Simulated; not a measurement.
# K3Ag3As2, r2SCAN: a self-consistent calculation at fixed positions

Program: an electronic-structure code (development build), plane waves with its own PAW datasets. The cell is strained, with displaced atoms. It was generated, and needn't be a real material.

## Input

Lengths are in Å, energies in eV and positions fractional. Keys for the starting density, mixing and convergence are left out.

```yaml
crystal:
  lattice:
    - [3.180921, 5.543642, 0.124461]
    - [-2.876711, 5.368006, 0.193037]
    - [-3.059588, 1.948573, 7.322283]
  atoms:
    - { symbol: K, position: [0.501895, 0.006607, 0.497005] }
    - { symbol: Ag, position: [0.509474, 0.502358, 0.010535] }
    - { symbol: Ag, position: [0.012665, 0.481387, 0.00101] }
    - { symbol: Ag, position: [0.468518, 0.012008, 0.003922] }
    - { symbol: K, position: [0.06476, 0.833352, 0.274604] }
    - { symbol: K, position: [0.922795, 0.166138, 0.719245] }
    - { symbol: As, position: [0.760338, 0.504208, 0.251979] }
    - { symbol: As, position: [0.236066, 0.521892, 0.742639] }
kpoints:
  mp_grid: { grid: [4, 4, 3], shift: [0.0, 0.5, 0.0] }
magnetization:
  spin_polarized: false
scf:
  occupations: { method: gaussian, width: 0.0116 }
  lower_state_search: "off"
hamiltonian:
  pseudopotentials: { kind: paw }
  xc: r2scan
basis:
  ecutwfc: 500
```

## Result

- Free energy: -37171.5685 eV per cell, -4646.4461 eV per atom (its zero depends on the PAW datasets)
- Energy extrapolated to zero smearing: -37171.5685 eV per cell
- Valence electrons: 114
- k-points at the start of the run: 24
- Spin: not polarised

Electrons near each atom are the smooth valence density's integral over a sphere (radii in Å: K 1.40, Ag 1.40, As 1.40). The spheres may overlap, only waves up to 11 Å⁻¹ are summed, and the values aren't ionic charges.

| Atom | Electrons |
|---|---|
| K 1 | 7.79 |
| Ag 2 | 18.01 |
| Ag 3 | 18.13 |
| Ag 4 | 18.17 |
| K 5 | 7.83 |
| K 6 | 7.84 |
| As 7 | 14.12 |
| As 8 | 14.09 |

Long-wave Fourier components of the smooth valence density, as the integral over the cell of the density times exp(-iG·r), in electrons:

| h k l | d, Å | Re | Im |
|---|---|---|---|
| 0 0 1 | 7.224 | 41.4 | -1.91 |
| 1 0 0 | 5.269 | -8.42 | -2.96 |
| 1 1 0 | 5.204 | -12.2 | -2.94 |
| 0 1 1 | 5.079 | -13.2 | -1.68 |
| 1 1 1 | 4.985 | -29.6 | -2.87 |
| 1 0 -1 | 4.835 | -30.8 | -4.84 |
| 0 1 0 | 4.572 | -27.4 | -1.02 |
| 1 0 1 | 3.847 | 7.81 | -1.68 |
| 0 1 2 | 3.834 | 5.47 | -2.72 |
| 1 1 -1 | 3.729 | 6.18 | -5.50 |
| 0 0 2 | 3.612 | 14.6 | -3.74 |
| 1 1 2 | 3.494 | -28.9 | -5.08 |
| 1 0 -2 | 3.373 | -30.0 | -4.97 |
| 0 1 -1 | 3.241 | -26.8 | -2.67 |

This state isn't known to be the ground state.
